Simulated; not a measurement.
# Si2BrP, a composed functional: a self-consistent calculation at fixed positions

Program: an electronic-structure code (development build), plane waves with its own PAW datasets. The cell is a known structure type with other elements put in, at an estimated volume. It was generated, and needn't be a real material.

## Input

Lengths are in Å, energies in eV and positions fractional. Keys for the starting density, mixing and convergence are left out.

```yaml
crystal:
  lattice:
    - [1.943012, 3.365394, 0.0]
    - [-1.943012, 3.365394, 0.0]
    - [0.0, -2.243596, 6.469321]
  atoms:
    - { symbol: Si, position: [0.23728, 0.23728, 0.71184] }
    - { symbol: Si, position: [0.76272, 0.76272, 0.28816] }
    - { symbol: Br, position: [0.0, 0.0, 0.0] }
    - { symbol: P, position: [0.5, 0.5, 0.5] }
kpoints:
  mp_grid: { grid: [5, 5, 3], shift: [0.5, 0.5, 0.0] }
magnetization:
  spin_polarized: false
scf:
  occupations: { method: fermi_dirac }
  lower_state_search: "off"
hamiltonian:
  pseudopotentials: { kind: paw }
  xc:
    exchange: { pbe: { weight: 1.0, kappa: 0.626, mu: 0.1052 } }
    correlation: { pbe: { weight: 1.0, beta: 0.0767 } }
basis:
  ecutwfc: 420
```

## Result

- Free energy: -4676.5539 eV per cell, -1169.1385 eV per atom (its zero depends on the PAW datasets)
- Energy extrapolated to zero smearing: -4676.5487 eV per cell
- Valence electrons: 20
- k-points at the start of the run: 24
- Spin: not polarised

Electrons near each atom are the smooth valence density's integral over a sphere (radii in Å: Si 1.40, Br 1.40, P 1.39). The spheres may overlap, only waves up to 11 Å⁻¹ are summed, and the values aren't ionic charges.

| Atom | Electrons |
|---|---|
| Si 1 | 2.86 |
| Si 2 | 2.86 |
| Br 3 | 6.00 |
| P 4 | 4.42 |

Long-wave Fourier components of the smooth valence density, as its integral over the cell times exp(-iG·r), in electrons:

| h k l | d, Å | Re | Im |
|---|---|---|---|
| 0 0 1 | 6.469 | 0.34 | 0.00 |
| 0 1 0 | 3.316 | 1.37 | 0.00 |
| 1 0 0 | 3.316 | 1.37 | 0.00 |
| 1 1 -1 | 3.316 | 1.36 | 0.00 |
| 0 0 2 | 3.235 | 3.10 | 0.00 |
| 0 1 -1 | 3.180 | 2.80 | 0.00 |
| 1 0 -1 | 3.180 | 2.80 | 0.00 |
| 1 1 0 | 3.180 | 2.85 | 0.00 |
| 0 1 1 | 2.765 | 5.14 | 0.00 |
| 1 0 1 | 2.765 | 5.14 | 0.00 |
| 1 1 -2 | 2.765 | 5.16 | 0.00 |
| 0 1 -2 | 2.543 | 1.26 | 0.00 |
| 1 0 -2 | 2.543 | 1.26 | 0.00 |
| 1 1 1 | 2.543 | 1.24 | 0.00 |

This state isn't known to be the ground state.
